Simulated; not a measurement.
# Lu2Fe4, r2SCAN with spin-orbit coupling: a self-consistent calculation at fixed positions

Program: an electronic-structure code (development build), plane waves with its own PAW datasets. The cell is a known structure type with other elements put in, then strained and with its atoms displaced. It was generated, and needn't be a real material.

## Input

Lengths are in Å, energies in eV and positions fractional. Keys for the starting density, mixing and convergence are left out.

```yaml
crystal:
  lattice:
    - [0.194967, 3.538232, 3.449589]
    - [3.889301, -0.007115, 3.651671]
    - [3.772756, 3.62377, 0.109429]
  atoms:
    - { symbol: Lu, position: [0.971054, 0.994723, 0.008096] }
    - { symbol: Lu, position: [0.255915, 0.255552, 0.237908] }
    - { symbol: Fe, position: [0.630458, 0.618227, 0.617522] }
    - { symbol: Fe, position: [0.12499, 0.629152, 0.627549] }
    - { symbol: Fe, position: [0.623454, 0.619368, 0.136571] }
    - { symbol: Fe, position: [0.635098, 0.131789, 0.606007] }
kpoints:
  mp_grid: { grid: [5, 4, 5], shift: [0.0, 0.5, 0.5] }
magnetization:
  noncollinear: true
  spin_orbit: true
scf:
  occupations: { method: fermi_dirac, width: 0.0396 }
hamiltonian:
  pseudopotentials: { kind: paw_fr }
  xc: r2scan
basis:
  ecutwfc: 500
```

## Result

- Free energy: -47373.4311 eV per cell, -7895.5718 eV per atom (its zero depends on the PAW datasets)
- Energy extrapolated to zero smearing: -47373.4022 eV per cell
- Valence electrons: 114
- k-points at the start of the run: 50
- Spin: spinor wavefunctions, with every site's spin moment under 0.01 μB

Electrons near each atom are the smooth valence density's integral over a sphere (radii in Å: Lu 1.40, Fe 1.40). The spheres may overlap, only waves up to 11 Å⁻¹ are summed, and the values aren't ionic charges.

| Atom | Electrons |
|---|---|
| Lu 1 | 23.05 |
| Lu 2 | 23.06 |
| Fe 3 | 15.84 |
| Fe 4 | 15.86 |
| Fe 5 | 15.86 |
| Fe 6 | 15.81 |

Long-wave Fourier components of the smooth valence density, as the integral over the cell of the density times exp(-iG·r), in electrons:

| h k l | d, Å | Re | Im |
|---|---|---|---|
| 0 1 0 | 4.282 | -0.29 | -1.55 |
| 1 1 1 | 4.264 | -0.11 | 5.71 |
| 0 0 1 | 4.101 | 0.72 | -4.38 |
| 1 0 0 | 3.971 | 1.01 | 3.17 |
| 0 1 1 | 3.722 | 0.11 | -1.11 |
| 1 0 1 | 3.583 | 1.71 | 1.69 |
| 1 1 0 | 3.485 | 1.92 | 5.26 |
| 1 2 1 | 2.662 | 31.5 | 1.26 |
| 1 1 2 | 2.612 | 31.2 | 3.80 |
| 1 -1 0 | 2.552 | 30.7 | 1.14 |
| 0 1 -1 | 2.534 | 30.7 | -0.02 |
| 2 1 1 | 2.465 | 29.1 | 4.12 |
| 1 0 -1 | 2.441 | 29.2 | -1.85 |
| 1 2 2 | 2.288 | 29.7 | -23.7 |

A later search on this cell and these settings reached a lower state, so the state above isn't the ground state.
